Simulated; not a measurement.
# SrNiO3, LDA with spin-orbit coupling: a self-consistent calculation at fixed positions

Program: an electronic-structure code (development build), plane waves with its own PAW datasets. The cell is a known structure type with other elements put in, at an estimated volume. It was generated, and needn't be a real material.

## Input

Lengths are in Å, energies in eV and positions fractional. Keys for the starting density, mixing and convergence are left out.

```yaml
crystal:
  lattice:
    - [3.85876806, 0.0, 0.0]
    - [0.0, 3.85876806, 0.0]
    - [0.0, 0.0, 3.8763267]
  atoms:
    - { symbol: Sr, position: [0.0, 0.0, 0.0] }
    - { symbol: Ni, position: [0.5, 0.5, 0.49], spin: 2, spin_axis: [0.0, 0.0, 1.0] }
    - { symbol: O, position: [0.5, 0.5, 0.019] }
    - { symbol: O, position: [0.5, 0.0, 0.517] }
    - { symbol: O, position: [0.0, 0.5, 0.517] }
kpoints:
  mp_grid: { grid: [5, 5, 5], shift: [0.0, 0.0, 0.0] }
magnetization:
  noncollinear: true
  spin_orbit: true
scf:
  occupations: { method: cold, width: 0.0978 }
hamiltonian:
  pseudopotentials: { kind: paw_fr }
  xc: lda
basis:
  ecutwfc: 420
```

## Result

- Free energy: -10884.7182 eV per cell, -2176.9436 eV per atom (its zero depends on the PAW datasets)
- Energy extrapolated to zero smearing: -10884.7186 eV per cell
- Valence electrons: 46
- k-points at the start of the run: 20
- Spin: spinor wavefunctions
- Total spin moment of the cell: about (0.0, 0.0, 1.0) μB

Electrons near each atom are the smooth valence density's integral over a sphere (radii in Å: Sr 1.40, Ni 1.38, O 0.95). The spheres may overlap, only waves up to 11 Å⁻¹ are summed, and the values aren't ionic charges. The spin moments are the program's own, under a smooth weight round each atom that overlaps its neighbours', so an atom can show some of a neighbour's spin and they needn't add up to the total.

| Atom | Electrons | Spin moment (x, y, z), μB |
|---|---|---|
| Sr 1 | 8.00 | 0.00, 0.00, 0.01 |
| Ni 2 | 18.56 | 0.00, 0.00, 0.46 |
| O 3 | 5.58 | 0.00, 0.00, 0.22 |
| O 4 | 5.56 | 0.00, 0.00, 0.20 |
| O 5 | 5.56 | 0.00, 0.00, 0.20 |

Long-wave Fourier components of the smooth valence density, as its integral over the cell times exp(-iG·r), in electrons:

| h k l | d, Å | Re | Im |
|---|---|---|---|
| 0 0 1 | 3.876 | -13.8 | -0.45 |
| 0 1 0 | 3.859 | -13.8 | 0.00 |
| 1 0 0 | 3.859 | -13.8 | 0.00 |
| 0 1 1 | 2.735 | 12.7 | 1.32 |
| 0 1 -1 | 2.735 | 12.7 | -1.32 |
| 1 0 1 | 2.735 | 12.7 | 1.32 |
| 1 0 -1 | 2.735 | 12.7 | -1.32 |
| 1 1 0 | 2.729 | 12.7 | 0.00 |
| 1 -1 0 | 2.729 | 12.7 | 0.00 |
| 1 1 1 | 2.231 | 1.83 | -1.87 |
| 1 1 -1 | 2.231 | 1.83 | 1.87 |
| 1 -1 1 | 2.231 | 1.83 | -1.87 |
| 1 -1 -1 | 2.231 | 1.83 | 1.87 |
| 0 0 2 | 1.938 | 20.4 | -0.59 |

This state isn't known to be the ground state.
